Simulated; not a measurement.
# Rb2Te2Au2, PBE: a self-consistent calculation at fixed positions

Program: an electronic-structure code (development build), plane waves with its own PAW datasets. The cell is a slab in vacuum. It was generated, and needn't be a real material.

## Input

Lengths are in Å, energies in eV and positions fractional. Keys for the starting density, mixing and convergence are left out.

```yaml
crystal:
  lattice:
    - [4.666454, 0.0, 0.0]
    - [2.222268, 4.114049, 0.0]
    - [0.0, 0.0, 25.40117228]
  atoms:
    - { symbol: Rb, position: [0.048329, 0.00733, 0.44335289] }
    - { symbol: Rb, position: [0.924724, 0.039459, 0.66536978] }
    - { symbol: Te, position: [0.580693, 0.643665, 0.34494742] }
    - { symbol: Te, position: [0.326958, 0.312439, 0.5569866] }
    - { symbol: Au, position: [0.571219, 0.796628, 0.54359006] }
    - { symbol: Au, position: [0.303705, 0.258308, 0.33463023] }
kpoints:
  mp_grid: { grid: [5, 5, 1], shift: [0.0, 0.0, 0.0] }
magnetization:
  spin_polarized: false
scf:
  occupations: { method: fermi_dirac, width: 0.0108 }
  lower_state_search: "off"
hamiltonian:
  pseudopotentials: { kind: paw }
  xc: pbe
efield:
  axis: 3
  dipole_correction: true
  amplitude: 0.175
basis:
  ecutwfc: 420
```

## Result

- Free energy: -46793.5958 eV per cell, -7798.9326 eV per atom (its zero depends on the PAW datasets)
- Energy extrapolated to zero smearing: -46793.5943 eV per cell
- Valence electrons: 88
- k-points at the start of the run: 13
- Spin: not polarised

Electrons near each atom are the smooth valence density's integral over a sphere (radii in Å: Rb 1.40, Te 1.40, Au 1.40). The spheres may overlap, only waves up to 11 Å⁻¹ are summed, and the values aren't ionic charges.

| Atom | Electrons |
|---|---|
| Rb 1 | 7.47 |
| Rb 2 | 7.44 |
| Te 3 | 14.15 |
| Te 4 | 14.56 |
| Au 5 | 18.16 |
| Au 6 | 17.83 |

Long-wave Fourier components of the smooth valence density, as its integral over the cell times exp(-iG·r), in electrons:

| h k l | d, Å | Re | Im |
|---|---|---|---|
| 0 0 1 | 25.401 | -64.3 | -14.2 |
| 0 0 2 | 12.701 | 15.1 | 8.87 |
| 0 0 3 | 8.467 | 17.1 | 15.8 |
| 0 0 4 | 6.350 | -12.2 | -39.6 |
| 0 0 5 | 5.080 | -11.2 | 42.9 |
| 0 0 6 | 4.234 | 20.4 | -25.3 |
| 0 1 0 | 4.114 | 2.87 | -3.93 |
| 1 0 0 | 4.106 | -23.2 | -11.3 |
| 0 1 1 | 4.061 | -7.10 | 8.85 |
| 0 1 -1 | 4.061 | 0.17 | -8.95 |
| 1 0 1 | 4.053 | 10.4 | 17.2 |
| 1 0 -1 | 4.053 | 26.0 | -1.83 |
| 1 1 0 | 4.012 | -17.8 | -8.35 |
| 1 1 1 | 3.963 | 7.44 | 14.0 |

This state isn't known to be the ground state.
